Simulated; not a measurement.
# K2NaF6Mo, r2SCAN: a self-consistent calculation at fixed positions

Program: an electronic-structure code (development build), plane waves with its own PAW datasets. The cell is strained, with displaced atoms. It was generated, and needn't be a real material. It carries a charge of -1 e.

## Input

Lengths are in Å, energies in eV and positions fractional. Keys for the starting density, mixing and convergence are left out.

```yaml
crystal:
  lattice:
    - [-0.098215, 4.155065, 4.244353]
    - [4.409489, -0.169645, 4.315782]
    - [4.369424, 4.186429, -0.12958]
  atoms:
    - { symbol: K, position: [0.299706, 0.211063, 0.264739] }
    - { symbol: K, position: [0.763249, 0.753982, 0.721548] }
    - { symbol: Na, position: [0.532027, 0.486248, 0.483176] }
    - { symbol: F, position: [0.781873, 0.236829, 0.26069] }
    - { symbol: F, position: [0.221897, 0.803324, 0.181239] }
    - { symbol: F, position: [0.243719, 0.760546, 0.745517] }
    - { symbol: F, position: [0.760206, 0.256579, 0.733346] }
    - { symbol: F, position: [0.237298, 0.243818, 0.74969] }
    - { symbol: F, position: [0.790183, 0.769131, 0.218684] }
    - { symbol: Mo, position: [0.994744, 0.007389, 0.005006] }
kpoints:
  mp_grid: { grid: [4, 4, 4], shift: [0.0, 0.5, 0.0] }
magnetization:
  spin_polarized: false
scf:
  occupations: { method: fermi_dirac, width: 0.0575 }
  lower_state_search: "off"
hamiltonian:
  pseudopotentials: { kind: paw }
  xc: r2scan
total_charge: -1
basis:
  ecutwfc: 500
```

## Result

- Free energy: -14399.9738 eV per cell, -1439.9974 eV per atom (its zero depends on the PAW datasets)
- Energy extrapolated to zero smearing: -14399.9118 eV per cell
- Valence electrons: 84
- k-points at the start of the run: 32
- Spin: not polarised

Electrons near each atom are the smooth valence density's integral over a sphere (radii in Å: K 1.40, Na 1.40, F 0.96, Mo 1.40). The spheres may overlap, only waves up to 11 Å⁻¹ are summed, and the values aren't ionic charges.

| Atom | Electrons |
|---|---|
| K 1 | 7.82 |
| K 2 | 7.82 |
| Na 3 | 8.59 |
| F 4 | 6.75 |
| F 5 | 6.92 |
| F 6 | 6.72 |
| F 7 | 6.76 |
| F 8 | 6.76 |
| F 9 | 6.81 |
| Mo 10 | 13.64 |

Long-wave Fourier components of the smooth valence density, as the integral over the cell of the density times exp(-iG·r), in electrons:

| h k l | d, Å | Re | Im |
|---|---|---|---|
| 0 1 0 | 5.127 | 9.08 | -1.55 |
| 0 0 1 | 5.063 | 4.06 | -0.39 |
| 1 0 0 | 5.009 | 7.10 | 2.11 |
| 1 1 1 | 4.862 | 7.13 | -0.08 |
| 0 1 1 | 4.436 | 17.3 | 0.51 |
| 1 1 0 | 4.341 | 17.9 | -0.88 |
| 1 0 1 | 4.250 | 19.0 | -3.70 |
| 1 0 -1 | 3.125 | 13.6 | -3.66 |
| 1 -1 0 | 3.120 | 13.8 | -6.50 |
| 0 1 -1 | 3.111 | 15.5 | 7.02 |
| 1 2 1 | 3.081 | 14.0 | 1.56 |
| 1 1 2 | 3.021 | 14.6 | -2.16 |
| 2 1 1 | 2.968 | 13.4 | -6.49 |
| 0 2 1 | 2.685 | 0.41 | -3.07 |

This state isn't known to be the ground state.
